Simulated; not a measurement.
# Ni2Si2Tm, r2SCAN +U with spin-orbit coupling: a self-consistent calculation at fixed positions

Program: an electronic-structure code (development build), plane waves with its own PAW datasets. The cell matches entry 1537820 of the Crystallography Open Database, at 1.001 times its volume per atom.

## Input

Lengths are in Å, energies in eV and positions fractional. Keys for the starting density, mixing and convergence are left out.

```yaml
crystal:
  lattice:
    - [0.0, 3.914887, 0.0]
    - [3.914887, 0.0, 0.0]
    - [1.957444, 1.957444, -4.759078]
  atoms:
    - { symbol: Ni, position: [0.75, 0.25, 0.5] }
    - { symbol: Ni, position: [0.25, 0.75, 0.5] }
    - { symbol: Si, position: [0.375, 0.375, 0.25] }
    - { symbol: Si, position: [0.625, 0.625, 0.75] }
    - { symbol: Tm, position: [0.0, 0.0, 0.0] }
kpoints:
  mp_grid: { grid: [5, 5, 4], shift: [0.5, 0.5, 0.5] }
magnetization:
  noncollinear: true
  spin_orbit: true
scf:
  occupations: { method: fermi_dirac }
hamiltonian:
  pseudopotentials: { kind: paw_fr }
  xc: r2scan
  hubbard:
    projectors: all-electron-ortho-atomic
    sites: [{ species: Ni, l: d, u_eff: 1.22 }]
basis:
  ecutwfc: 500
```

## Result

- Free energy: -25867.4952 eV per cell, -5173.4990 eV per atom (its zero depends on the PAW datasets)
- Energy extrapolated to zero smearing: -25867.2920 eV per cell
- Valence electrons: 67
- k-points at the start of the run: 30
- Spin: spinor wavefunctions, with every site's spin moment under 0.01 μB

Electrons near each atom are the smooth valence density's integral over a sphere (radii in Å: Ni 1.38, Si 1.40, Tm 1.40). The spheres may overlap, only waves up to 11 Å⁻¹ are summed, and the values aren't ionic charges.

| Atom | Electrons |
|---|---|
| Ni 1 | 18.13 |
| Ni 2 | 18.13 |
| Si 3 | 3.82 |
| Si 4 | 3.82 |
| Tm 5 | 20.92 |

Eigenvalues of the Hubbard occupation matrices (spin and orbital together):

- Ni 1 3d: 0.88 0.88 0.89 0.89 0.89 0.89 0.90 0.90 0.91 0.91
- Ni 2 3d: 0.88 0.88 0.89 0.89 0.89 0.89 0.90 0.90 0.91 0.91

Long-wave Fourier components of the smooth valence density, as its integral over the cell times exp(-iG·r), in electrons:

| h k l | d, Å | Re | Im |
|---|---|---|---|
| 0 0 1 | 4.759 | -12.7 | 0.00 |
| 0 1 0 | 3.621 | 15.0 | 0.00 |
| 1 0 0 | 3.621 | 15.0 | 0.00 |
| 0 1 1 | 3.621 | 15.0 | 0.00 |
| 1 0 1 | 3.621 | 15.0 | 0.00 |
| 1 -1 0 | 2.768 | -9.64 | 0.00 |
| 1 1 1 | 2.768 | -9.64 | 0.00 |
| 0 1 -1 | 2.465 | 14.5 | 0.00 |
| 1 0 -1 | 2.465 | 14.5 | 0.00 |
| 0 1 2 | 2.465 | 14.5 | 0.00 |
| 1 0 2 | 2.465 | 14.5 | 0.00 |
| 1 1 0 | 2.393 | 37.5 | 0.00 |
| 1 -1 1 | 2.393 | 37.5 | 0.00 |
| 1 -1 -1 | 2.393 | 37.5 | 0.00 |

A later search on this cell and these settings reached a state 153 meV per atom lower, so the state above isn't the ground state. An open f shell has many self-consistent states, and a run often ends in a higher one.
